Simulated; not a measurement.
# PdTm3O6, revPBE: a self-consistent calculation at fixed positions

Program: an electronic-structure code (development build), plane waves with its own PAW datasets. The cell is a known structure type with other elements put in, at an estimated volume. It was generated, and needn't be a real material.

## Input

Lengths are in Å, energies in eV and positions fractional. Keys for the starting density, mixing and convergence are left out.

```yaml
crystal:
  lattice:
    - [3.50081758, 0.0, 0.0]
    - [-0.08422915, 5.30881983, 0.0]
    - [-1.49827982, -0.12152437, 6.51143312]
  atoms:
    - { symbol: Pd, position: [0.0, 0.0, 0.0] }
    - { symbol: Tm, position: [0.388, 0.478, 0.2379] }
    - { symbol: Tm, position: [0.612, 0.522, 0.7621] }
    - { symbol: O, position: [0.162, 0.303, 0.885] }
    - { symbol: O, position: [0.838, 0.697, 0.115] }
    - { symbol: O, position: [0.484, 0.741, 0.478] }
    - { symbol: O, position: [0.516, 0.259, 0.522] }
    - { symbol: O, position: [0.13, 0.797, 0.793] }
    - { symbol: O, position: [0.87, 0.203, 0.207] }
    - { symbol: Tm, position: [0.0, 0.0, 0.5] }
kpoints:
  mp_grid: { grid: [5, 4, 3], shift: [0.5, 0.5, 0.0] }
magnetization:
  spin_polarized: false
scf:
  occupations: { method: fermi_dirac }
  lower_state_search: "off"
hamiltonian:
  pseudopotentials: { kind: paw }
  xc: revpbe
basis:
  ecutwfc: 420
```

## Result

- Free energy: -49157.4291 eV per cell, -4915.7429 eV per atom (its zero depends on the PAW datasets)
- Energy extrapolated to zero smearing: -49156.8511 eV per cell
- Valence electrons: 123
- k-points at the start of the run: 30
- Spin: not polarised

Electrons near each atom are the smooth valence density's integral over a sphere (radii in Å: Pd 1.40, Tm 1.40, O 0.95). The spheres may overlap, only waves up to 11 Å⁻¹ are summed, and the values aren't ionic charges.

| Atom | Electrons |
|---|---|
| Pd 1 | 18.17 |
| Tm 2 | 21.20 |
| Tm 3 | 21.20 |
| O 4 | 5.72 |
| O 5 | 5.72 |
| O 6 | 5.79 |
| O 7 | 5.79 |
| O 8 | 5.77 |
| O 9 | 5.77 |
| Tm 10 | 21.13 |

Long-wave Fourier components of the smooth valence density, as its integral over the cell times exp(-iG·r), in electrons:

| h k l | d, Å | Re | Im |
|---|---|---|---|
| 0 0 1 | 6.511 | -1.14 | 0.00 |
| 0 1 0 | 5.308 | -5.08 | 0.00 |
| 0 1 -1 | 4.152 | -1.56 | 0.00 |
| 0 1 1 | 4.077 | -14.9 | 0.00 |
| 1 0 0 | 3.411 | 5.54 | 0.00 |
| 1 0 -1 | 3.346 | 18.4 | 0.00 |
| 0 0 2 | 3.256 | -1.61 | 0.00 |
| 1 -1 0 | 2.896 | 53.3 | 0.00 |
| 1 1 0 | 2.844 | 47.2 | 0.00 |
| 1 -1 -1 | 2.843 | -19.3 | 0.00 |
| 1 1 -1 | 2.818 | -27.2 | 0.00 |
| 0 1 -2 | 2.799 | 51.7 | 0.00 |
| 1 0 1 | 2.776 | -1.32 | 0.00 |
| 0 1 2 | 2.752 | 52.9 | 0.00 |

This state isn't known to be the ground state.
